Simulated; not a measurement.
# H4K2N2, PBE: a self-consistent calculation at fixed positions

Program: an electronic-structure code (development build), plane waves with its own PAW datasets. The cell is strained, with displaced atoms. It was generated, and needn't be a real material.

## Input

Lengths are in Å, energies in eV and positions fractional. Keys for the starting density, mixing and convergence are left out.

```yaml
crystal:
  lattice:
    - [4.652834, -0.056001, 0.119066]
    - [-0.047673, 3.91023, -0.140696]
    - [-0.477295, -0.215442, 6.373533]
  atoms:
    - { symbol: H, position: [0.292387, 0.040495, 0.870987] }
    - { symbol: H, position: [0.689082, 0.543053, 0.107147] }
    - { symbol: H, position: [0.709174, 0.955453, 0.121844] }
    - { symbol: H, position: [0.302915, 0.460412, 0.854939] }
    - { symbol: K, position: [0.229107, 0.27264, 0.307092] }
    - { symbol: K, position: [0.767043, 0.749607, 0.6997] }
    - { symbol: "N", position: [0.29098, 0.232396, 0.776585] }
    - { symbol: "N", position: [0.71937, 0.753588, 0.222507] }
kpoints:
  mp_grid: { grid: [4, 5, 3], shift: [0.0, 0.5, 0.5] }
magnetization:
  spin_polarized: false
scf:
  occupations: { method: cold, width: 0.0142 }
  lower_state_search: "off"
hamiltonian:
  pseudopotentials: { kind: paw }
  xc: pbe
basis:
  ecutwfc: 420
```

## Result

- Free energy: -3909.5454 eV per cell, -488.6932 eV per atom (its zero depends on the PAW datasets)
- Energy extrapolated to zero smearing: -3909.5454 eV per cell
- Valence electrons: 32
- k-points at the start of the run: 31
- Spin: not polarised

Electrons near each atom are the smooth valence density's integral over a sphere (radii in Å: H 0.66, K 1.40, N 1.02). The spheres may overlap, only waves up to 11 Å⁻¹ are summed, and the values aren't ionic charges.

| Atom | Electrons |
|---|---|
| H 1 | 1.02 |
| H 2 | 0.89 |
| H 3 | 0.92 |
| H 4 | 1.02 |
| K 5 | 7.82 |
| K 6 | 7.83 |
| N 7 | 5.23 |
| N 8 | 5.08 |

Long-wave Fourier components of the smooth valence density, as its integral over the cell times exp(-iG·r), in electrons:

| h k l | d, Å | Re | Im |
|---|---|---|---|
| 0 0 1 | 6.372 | -1.04 | 0.26 |
| 1 0 0 | 4.647 | -1.31 | 0.06 |
| 0 1 0 | 3.902 | -0.29 | 0.07 |
| 1 0 -1 | 3.849 | 0.26 | 0.83 |
| 1 0 1 | 3.667 | -2.82 | -0.01 |
| 0 1 -1 | 3.437 | 2.47 | -0.73 |
| 0 1 1 | 3.229 | -1.68 | 1.25 |
| 0 0 2 | 3.186 | -15.5 | 0.28 |
| 1 -1 0 | 3.031 | 17.6 | 0.29 |
| 1 1 0 | 2.947 | -17.4 | 0.49 |
| 1 1 -1 | 2.766 | 3.27 | -0.13 |
| 1 -1 1 | 2.760 | 2.10 | -0.26 |
| 1 -1 -1 | 2.715 | -5.18 | -0.51 |
| 1 0 -2 | 2.692 | -9.06 | -0.05 |

This state isn't known to be the ground state.
